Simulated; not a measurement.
# Rb4Ga4H8, PBE: a self-consistent calculation at fixed positions

Program: an electronic-structure code (development build), plane waves with its own PAW datasets. The cell is strained, with displaced atoms. It was generated, and needn't be a real material.

## Input

Lengths are in Å, energies in eV and positions fractional. Keys for the starting density, mixing and convergence are left out.

```yaml
crystal:
  lattice:
    - [7.342789, -0.01677, -0.000292]
    - [-0.010088, 4.43241, -0.000972]
    - [-0.000373, -0.002069, 9.375389]
  atoms:
    - { symbol: Rb, position: [0.377721, 0.250055, 0.176026] }
    - { symbol: Rb, position: [0.133254, 0.760262, 0.671824] }
    - { symbol: Rb, position: [0.896658, 0.243488, 0.320812] }
    - { symbol: Rb, position: [0.617559, 0.744017, 0.837761] }
    - { symbol: Ga, position: [0.435894, 0.244913, 0.541574] }
    - { symbol: Ga, position: [0.068137, 0.750565, 0.036485] }
    - { symbol: Ga, position: [0.929544, 0.2353, 0.969791] }
    - { symbol: Ga, position: [0.561575, 0.759112, 0.463868] }
    - { symbol: H, position: [0.223267, 0.249124, 0.482604] }
    - { symbol: H, position: [0.273132, 0.750021, 0.978986] }
    - { symbol: H, position: [0.727192, 0.252121, 0.021907] }
    - { symbol: H, position: [0.76838, 0.742571, 0.51827] }
    - { symbol: H, position: [0.105179, 0.742423, 0.209421] }
    - { symbol: H, position: [0.398392, 0.249244, 0.702822] }
    - { symbol: H, position: [0.616172, 0.717499, 0.295699] }
    - { symbol: H, position: [0.904066, 0.255983, 0.795436] }
kpoints:
  mp_grid: { grid: [3, 4, 2], shift: [0.5, 0.5, 0.0] }
magnetization:
  spin_polarized: false
scf:
  occupations: { method: fermi_dirac }
  lower_state_search: "off"
hamiltonian:
  pseudopotentials: { kind: paw }
  xc: pbe
basis:
  ecutwfc: 420
```

## Result

- Free energy: -28331.6063 eV per cell, -1770.7254 eV per atom (its zero depends on the PAW datasets)
- Energy extrapolated to zero smearing: -28331.6063 eV per cell
- Valence electrons: 96
- k-points at the start of the run: 12
- Spin: not polarised

Electrons near each atom are the smooth valence density's integral over a sphere (radii in Å: Rb 1.40, Ga 1.40, H 0.66). The spheres may overlap, only waves up to 11 Å⁻¹ are summed, and the values aren't ionic charges.

| Atom | Electrons |
|---|---|
| Rb 1 | 7.46 |
| Rb 2 | 7.46 |
| Rb 3 | 7.48 |
| Rb 4 | 7.46 |
| Ga 5 | 12.45 |
| Ga 6 | 12.40 |
| Ga 7 | 12.42 |
| Ga 8 | 12.39 |
| H 9 | 0.67 |
| H 10 | 0.69 |
| H 11 | 0.70 |
| H 12 | 0.68 |
| H 13 | 0.67 |
| H 14 | 0.71 |
| H 15 | 0.67 |
| H 16 | 0.67 |

Long-wave Fourier components of the smooth valence density, as its integral over the cell times exp(-iG·r), in electrons:

| h k l | d, Å | Re | Im |
|---|---|---|---|
| 0 0 1 | 9.375 | 0.68 | -0.60 |
| 1 0 0 | 7.343 | -0.25 | -1.20 |
| 1 0 -1 | 5.781 | 32.1 | 2.80 |
| 1 0 1 | 5.781 | 32.7 | -0.37 |
| 0 0 2 | 4.688 | 26.2 | -1.23 |
| 0 1 0 | 4.432 | 2.08 | 0.00 |
| 0 1 -1 | 4.008 | 7.23 | -0.17 |
| 0 1 1 | 4.006 | -7.72 | 0.31 |
| 1 0 -2 | 3.951 | 19.6 | 1.24 |
| 1 0 2 | 3.951 | -20.4 | 0.85 |
| 1 -1 0 | 3.802 | 0.11 | 0.83 |
| 1 1 0 | 3.787 | 1.22 | -0.72 |
| 2 0 0 | 3.671 | 26.3 | 0.14 |
| 1 -1 1 | 3.524 | -10.2 | 0.14 |

This state isn't known to be the ground state.
